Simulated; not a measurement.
# Ni2C2O6, a composed functional: a self-consistent calculation at fixed positions

Program: an electronic-structure code (development build), plane waves with its own PAW datasets. The cell is a known structure type with other elements put in, at an estimated volume. It was generated, and needn't be a real material.

## Input

Lengths are in Å, energies in eV and positions fractional. Keys for the starting density, mixing and convergence are left out.

```yaml
crystal:
  lattice:
    - [2.26255887, 3.9188617, 0.0]
    - [-2.26255887, 3.9188617, 0.0]
    - [0.0, -2.61257447, 4.8887777]
  atoms:
    - { symbol: Ni, position: [0.0, 0.0, 0.0] }
    - { symbol: Ni, position: [0.5, 0.5, 0.5] }
    - { symbol: C, position: [0.25, 0.25, 0.75] }
    - { symbol: C, position: [0.75, 0.75, 0.25] }
    - { symbol: O, position: [0.5276, 0.9724, 0.75] }
    - { symbol: O, position: [0.25, 0.5276, 0.75] }
    - { symbol: O, position: [0.9724, 0.25, 0.75] }
    - { symbol: O, position: [0.4724, 0.0276, 0.25] }
    - { symbol: O, position: [0.75, 0.4724, 0.25] }
    - { symbol: O, position: [0.0276, 0.75, 0.25] }
kpoints:
  mp_grid: { grid: [5, 5, 4], shift: [0.0, 0.0, 0.5] }
magnetization:
  spin_polarized: false
scf:
  occupations: { method: fermi_dirac }
  lower_state_search: "off"
hamiltonian:
  pseudopotentials: { kind: paw }
  xc: { exchange: rpw86, correlation: pbe }
total_charge: -2
basis:
  ecutwfc: 420
```

## Result

- Free energy: -15654.5023 eV per cell, -1565.4502 eV per atom (its zero depends on the PAW datasets)
- Energy extrapolated to zero smearing: -15654.3473 eV per cell
- Valence electrons: 82
- k-points at the start of the run: 30
- Spin: not polarised

Electrons near each atom are the smooth valence density's integral over a sphere (radii in Å: Ni 1.38, C 1.06, O 0.95). The spheres may overlap, only waves up to 11 Å⁻¹ are summed, and the values aren't ionic charges.

| Atom | Electrons |
|---|---|
| Ni 1 | 18.09 |
| Ni 2 | 18.09 |
| C 3 | 6.49 |
| C 4 | 6.49 |
| O 5 | 6.13 |
| O 6 | 6.13 |
| O 7 | 6.13 |
| O 8 | 6.13 |
| O 9 | 6.13 |
| O 10 | 6.13 |

Long-wave Fourier components of the smooth valence density, as its integral over the cell times exp(-iG·r), in electrons:

| h k l | d, Å | Re | Im |
|---|---|---|---|
| 1 0 -1 | 3.456 | 18.0 | 0.00 |
| 1 1 0 | 3.456 | 18.0 | 0.00 |
| 0 1 -1 | 3.456 | 18.0 | 0.00 |
| 0 1 1 | 2.677 | 34.9 | 0.00 |
| 1 0 1 | 2.677 | 34.9 | 0.00 |
| 1 1 -2 | 2.677 | 34.9 | 0.00 |
| 0 0 2 | 2.444 | -1.76 | 0.00 |
| 2 1 -1 | 2.263 | 17.0 | 0.00 |
| 1 -1 0 | 2.263 | 17.0 | 0.00 |
| 1 2 -1 | 2.263 | 17.0 | 0.00 |
| 2 1 -2 | 2.053 | -14.7 | 0.00 |
| 1 -1 1 | 2.053 | -14.7 | 0.00 |
| 1 -1 -1 | 2.053 | 14.7 | 0.00 |
| 2 1 0 | 2.053 | 14.7 | 0.00 |

This state isn't known to be the ground state.
